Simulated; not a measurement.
# Ni2CeSi2, PBE with spin-orbit coupling: a self-consistent calculation at fixed positions

Program: an electronic-structure code (development build), plane waves with its own PAW datasets. The cell is strained, with displaced atoms. It was generated, and needn't be a real material.

## Input

Lengths are in Å, energies in eV and positions fractional. Keys for the starting density, mixing and convergence are left out.

```yaml
crystal:
  lattice:
    - [0.029513, 3.998703, -0.004398]
    - [4.051111, 0.029513, 0.002124]
    - [2.037792, 2.019328, -4.86694]
  atoms:
    - { symbol: Ni, position: [0.749477, 0.237299, 0.533661], spin: 2, spin_axis: [0.3607, 0.35743, -0.86147] }
    - { symbol: Ni, position: [0.254936, 0.740937, 0.496766], spin: 2, spin_axis: [0.3607, 0.35743, -0.86147] }
    - { symbol: Ce, position: [0.011, 0.977425, 0.010455], spin: 1, spin_axis: [0.3607, 0.35743, -0.86147] }
    - { symbol: Si, position: [0.379756, 0.36981, 0.258878] }
    - { symbol: Si, position: [0.631173, 0.5975, 0.737522] }
kpoints:
  mp_grid: { grid: [5, 5, 4], shift: [0.5, 0.5, 0.0] }
magnetization:
  noncollinear: true
  spin_orbit: true
scf:
  occupations: { method: fermi_dirac }
hamiltonian:
  pseudopotentials: { kind: paw_fr }
  xc: pbe
basis:
  ecutwfc: 420
```

## Result

- Free energy: -19537.0963 eV per cell, -3907.4193 eV per atom (its zero depends on the PAW datasets)
- Energy extrapolated to zero smearing: -19536.9874 eV per cell
- Valence electrons: 56
- k-points at the start of the run: 100
- Spin: spinor wavefunctions, with every site's spin moment under 0.01 μB

Electrons near each atom are the smooth valence density's integral over a sphere (radii in Å: Ni 1.38, Ce 1.40, Si 1.40). The spheres may overlap, only waves up to 11 Å⁻¹ are summed, and the values aren't ionic charges.

| Atom | Electrons |
|---|---|
| Ni 1 | 17.95 |
| Ni 2 | 17.92 |
| Ce 3 | 9.34 |
| Si 4 | 3.60 |
| Si 5 | 3.83 |

Long-wave Fourier components of the smooth valence density, as its integral over the cell times exp(-iG·r), in electrons:

| h k l | d, Å | Re | Im |
|---|---|---|---|
| 0 0 1 | 4.866 | -24.0 | 2.52 |
| 0 1 0 | 3.741 | 3.84 | 0.63 |
| 0 1 1 | 3.738 | 7.25 | 0.14 |
| 1 0 1 | 3.701 | 0.87 | -0.47 |
| 1 0 0 | 3.696 | 3.17 | -0.34 |
| 1 1 1 | 2.867 | -20.6 | 1.30 |
| 1 -1 0 | 2.825 | -20.7 | 1.08 |
| 0 1 -1 | 2.533 | 0.82 | 0.23 |
| 0 1 2 | 2.531 | -1.26 | 0.84 |
| 1 0 2 | 2.522 | 9.18 | -1.71 |
| 1 0 -1 | 2.516 | 7.28 | 0.22 |
| 1 1 2 | 2.471 | 26.5 | -3.48 |
| 1 1 0 | 2.469 | 27.4 | 1.53 |
| 1 -1 1 | 2.446 | 26.5 | -5.04 |

This state isn't known to be the ground state. An open f shell has many self-consistent states, and a run often ends in a higher one.
